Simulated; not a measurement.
# S6Bi4In2, PBE: a self-consistent calculation at fixed positions

Program: an electronic-structure code (development build), plane waves with its own PAW datasets. The cell is a slab in vacuum. It was generated, and needn't be a real material.

## Input

Lengths are in Å, energies in eV and positions fractional. Keys for the starting density, mixing and convergence are left out.

```yaml
crystal:
  lattice:
    - [7.665699, 0.0, 0.0]
    - [0.291864, -11.959554, 0.0]
    - [0.0, 0.0, 19.41414474]
  atoms:
    - { symbol: S, position: [0.001889, 0.14241, 0.49598844] }
    - { symbol: S, position: [0.021116, 0.810371, 0.46702485] }
    - { symbol: Bi, position: [0.764675, 0.959583, 0.58451465] }
    - { symbol: Bi, position: [0.267644, 0.937137, 0.58229456] }
    - { symbol: Bi, position: [0.803222, 0.628042, 0.55170573] }
    - { symbol: Bi, position: [0.208243, 0.323602, 0.41548535] }
    - { symbol: In, position: [0.72673, 0.262511, 0.51604832] }
    - { symbol: In, position: [0.291209, 0.683029, 0.45260625] }
    - { symbol: S, position: [0.479488, 0.147185, 0.49951447] }
    - { symbol: S, position: [0.537112, 0.803168, 0.46726866] }
    - { symbol: S, position: [0.715818, 0.422016, 0.42568422] }
    - { symbol: S, position: [0.303834, 0.528735, 0.53969293] }
kpoints:
  mp_grid: { grid: [3, 2, 1], shift: [0.5, 0.5, 0.0] }
magnetization:
  spin_polarized: false
scf:
  occupations: { method: fermi_dirac }
hamiltonian:
  pseudopotentials: { kind: paw }
  xc: pbe
basis:
  ecutwfc: 420
efield:
  axis: 3
  dipole_correction: true
```

## Result

- Free energy: -66186.7366 eV per cell, -5515.5614 eV per atom (its zero depends on the PAW datasets)
- Energy extrapolated to zero smearing: -66186.5346 eV per cell
- Valence electrons: 122
- k-points at the start of the run: 3
- Spin: not polarised

Electrons near each atom are the smooth valence density's integral over a sphere (radii in Å: S 1.32, Bi 1.40, In 1.40). The spheres may overlap, only waves up to 11 Å⁻¹ are summed, and the values aren't ionic charges.

| Atom | Electrons |
|---|---|
| S 1 | 5.03 |
| S 2 | 5.01 |
| Bi 3 | 12.57 |
| Bi 4 | 12.50 |
| Bi 5 | 12.47 |
| Bi 6 | 12.48 |
| In 7 | 11.40 |
| In 8 | 11.43 |
| S 9 | 5.09 |
| S 10 | 5.07 |
| S 11 | 4.99 |
| S 12 | 5.03 |

Long-wave Fourier components of the smooth valence density, as its integral over the cell times exp(-iG·r), in electrons:

| h k l | d, Å | Re | Im |
|---|---|---|---|
| 0 0 1 | 19.414 | -111 | 5.64 |
| 0 1 0 | 11.960 | 5.09 | 5.58 |
| 0 1 1 | 10.183 | -12.5 | 9.48 |
| 0 1 -1 | 10.183 | 5.24 | -19.6 |
| 0 0 2 | 9.707 | 83.4 | -9.23 |
| 1 0 0 | 7.663 | 0.01 | 0.13 |
| 0 1 2 | 7.537 | 13.7 | -19.8 |
| 0 1 -2 | 7.537 | -13.8 | 26.7 |
| 1 0 1 | 7.128 | -10.5 | -0.87 |
| 1 0 -1 | 7.128 | 11.2 | -1.25 |
| 1 1 0 | 6.525 | 4.98 | 0.59 |
| 0 0 3 | 6.471 | -47.7 | 9.82 |
| 1 -1 0 | 6.382 | -5.26 | 2.36 |
| 1 1 1 | 6.185 | -6.03 | -0.34 |

This state isn't known to be the ground state.
